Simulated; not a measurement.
# Co6MnO8, PBE +U: a self-consistent calculation at fixed positions

Program: an electronic-structure code (development build), plane waves with its own PAW datasets. The cell is a known structure type with other elements put in, at an estimated volume. It was generated, and needn't be a real material.

## Input

Lengths are in Å, energies in eV and positions fractional. Keys for the starting density, mixing and convergence are left out.

```yaml
crystal:
  lattice:
    - [0.0, 4.164497, 4.164497]
    - [4.164497, 0.0, 4.164497]
    - [4.164497, 4.164497, 0.0]
  atoms:
    - { symbol: Co, position: [0.5, 0.0, 0.0], spin: 3.0 }
    - { symbol: Co, position: [0.5, 0.0, 0.5], spin: 3.0 }
    - { symbol: Co, position: [0.0, 0.5, 0.5], spin: 3.0 }
    - { symbol: Co, position: [0.0, 0.5, 0.0], spin: 3.0 }
    - { symbol: Co, position: [0.5, 0.5, 0.0], spin: 3.0 }
    - { symbol: Co, position: [0.0, 0.0, 0.5], spin: 3.0 }
    - { symbol: Mn, position: [0.0, 0.0, 0.0], spin: 4.5 }
    - { symbol: O, position: [0.25, 0.25, 0.25] }
    - { symbol: O, position: [0.75, 0.75, 0.75] }
    - { symbol: O, position: [0.769, 0.231, 0.231] }
    - { symbol: O, position: [0.231, 0.769, 0.231] }
    - { symbol: O, position: [0.231, 0.769, 0.769] }
    - { symbol: O, position: [0.769, 0.231, 0.769] }
    - { symbol: O, position: [0.231, 0.231, 0.769] }
    - { symbol: O, position: [0.769, 0.769, 0.231] }
kpoints:
  mp_grid: { grid: [4, 4, 4], shift: [0.0, 0.0, 0.0] }
magnetization:
  spin_polarized: true
scf:
  occupations: { method: fermi_dirac }
  lower_state_search: full
hamiltonian:
  pseudopotentials: { kind: paw }
  xc: pbe
  hubbard:
    projectors: all-electron-ortho-atomic
    sites:
      - { species: Co, l: d, u_eff: 5.62 }
      - { species: Mn, l: d, u_eff: 1.77 }
basis:
  ecutwfc: 420
```

## Result

- Free energy: -39179.3119 eV per cell, -2611.9541 eV per atom (its zero depends on the PAW datasets)
- Energy extrapolated to zero smearing: -39179.3119 eV per cell
- Valence electrons: 165
- k-points at the start of the run: 36 (the crystal's symmetry wasn't imposed)
- Spin: collinear
- Total spin moment of the cell: about 3.0 μB

Electrons near each atom are the smooth valence density's integral over a sphere (radii in Å: Co 1.39, Mn 1.40, O 0.95). The spheres may overlap, only waves up to 11 Å⁻¹ are summed, and the values aren't ionic charges. The spin moments are the program's own, from other spheres that don't overlap.

| Atom | Electrons | Spin moment, μB |
|---|---|---|
| Co 1 | 16.66 | -2.56 |
| Co 2 | 16.65 | -2.56 |
| Co 3 | 16.65 | 2.58 |
| Co 4 | 16.65 | 2.58 |
| Co 5 | 16.66 | -2.56 |
| Co 6 | 16.65 | 2.58 |
| Mn 7 | 15.79 | 2.59 |
| O 8 | 5.80 | 0.01 |
| O 9 | 5.80 | 0.01 |
| O 10 | 5.75 | -0.01 |
| O 11 | 5.75 | -0.01 |
| O 12 | 5.75 | -0.01 |
| O 13 | 5.75 | -0.01 |
| O 14 | 5.75 | -0.01 |
| O 15 | 5.75 | -0.01 |

Long-wave Fourier components of the smooth valence density, as its integral over the cell times exp(-iG·r), in electrons:

| h k l | d, Å | Re | Im |
|---|---|---|---|
| 0 0 1 | 4.809 | 16.4 | 0.00 |
| 0 1 0 | 4.809 | 16.4 | 0.00 |
| 1 0 0 | 4.809 | 16.4 | 0.00 |
| 1 1 1 | 4.809 | 16.4 | 0.00 |
| 0 1 1 | 4.165 | -16.0 | 0.00 |
| 1 0 1 | 4.165 | -16.0 | 0.00 |
| 1 1 0 | 4.165 | -16.0 | 0.00 |
| 1 1 2 | 2.945 | -14.0 | 0.00 |
| 1 2 1 | 2.945 | -14.0 | 0.00 |
| 1 -1 0 | 2.945 | -14.1 | 0.00 |
| 2 1 1 | 2.945 | -14.1 | 0.00 |
| 0 1 -1 | 2.945 | -14.0 | 0.00 |
| 1 0 -1 | 2.945 | -14.1 | 0.00 |
| 1 1 -1 | 2.511 | 8.07 | 0.00 |

This state isn't known to be the ground state.
